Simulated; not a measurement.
# Bi2V2, HSE06: a self-consistent calculation at fixed positions

Program: an electronic-structure code (development build), plane waves with its own PAW datasets. The cell is a known structure type with other elements put in, at an estimated volume. It was generated, and needn't be a real material.

## Input

Lengths are in Å, energies in eV and positions fractional. Keys for the starting density, mixing and convergence are left out.

```yaml
crystal:
  lattice:
    - [2.26592054, 3.92468754, 0.0]
    - [-2.26592054, 3.92468754, 0.0]
    - [0.0, 0.0, 7.30581216]
  atoms:
    - { symbol: Bi, position: [0.3333, 0.3334, 0.382] }
    - { symbol: Bi, position: [0.6666, 0.6667, 0.882] }
    - { symbol: V, position: [0.3333, 0.3334, 0.0], spin: 2.0 }
    - { symbol: V, position: [0.6666, 0.6667, 0.5], spin: 2.0 }
kpoints:
  mp_grid: { grid: [5, 5, 3], shift: [0, 0, 0] }
magnetization:
  spin_polarized: true
scf:
  occupations: { method: fermi_dirac, width: 0.0187 }
hamiltonian:
  pseudopotentials: { kind: paw }
  xc: hse06
basis:
  ecutwfc: 420
```

## Result

- Free energy: -30620.8520 eV per cell, -7655.2130 eV per atom (its zero depends on the PAW datasets)
- Energy extrapolated to zero smearing: -30620.8520 eV per cell
- Valence electrons: 56
- k-points at the start of the run: 18
- Spin: collinear
- Total spin moment of the cell: about 4.0 μB

Electrons near each atom are the smooth valence density's integral over a sphere (radii in Å: Bi 1.40, V 1.40). The spheres may overlap, only waves up to 11 Å⁻¹ are summed, and the values aren't ionic charges. The spin moments are the program's own, from other spheres that don't overlap.

| Atom | Electrons | Spin moment, μB |
|---|---|---|
| Bi 1 | 13.10 | -0.15 |
| Bi 2 | 13.10 | -0.15 |
| V 3 | 11.80 | 2.19 |
| V 4 | 11.80 | 2.19 |

Long-wave Fourier components of the smooth valence density, as its integral over the cell times exp(-iG·r), in electrons:

| h k l | d, Å | Re | Im |
|---|---|---|---|
| 0 1 0 | 3.925 | -19.8 | 0.01 |
| 1 0 0 | 3.925 | -19.8 | -0.01 |
| 1 1 0 | 3.925 | -19.8 | 0.00 |
| 0 0 2 | 3.653 | 20.3 | 19.2 |
| 0 1 1 | 3.457 | -10.7 | -3.98 |
| 0 1 -1 | 3.457 | 10.7 | -3.99 |
| 1 0 1 | 3.457 | -10.7 | -3.99 |
| 1 0 -1 | 3.457 | 10.7 | -3.98 |
| 1 1 1 | 3.457 | 10.7 | 3.99 |
| 1 1 -1 | 3.457 | -10.7 | 3.99 |
| 0 1 2 | 2.674 | -8.29 | -6.80 |
| 0 1 -2 | 2.674 | -8.28 | 6.81 |
| 1 0 2 | 2.674 | -8.28 | -6.81 |
| 1 0 -2 | 2.674 | -8.29 | 6.80 |

This state isn't known to be the ground state.
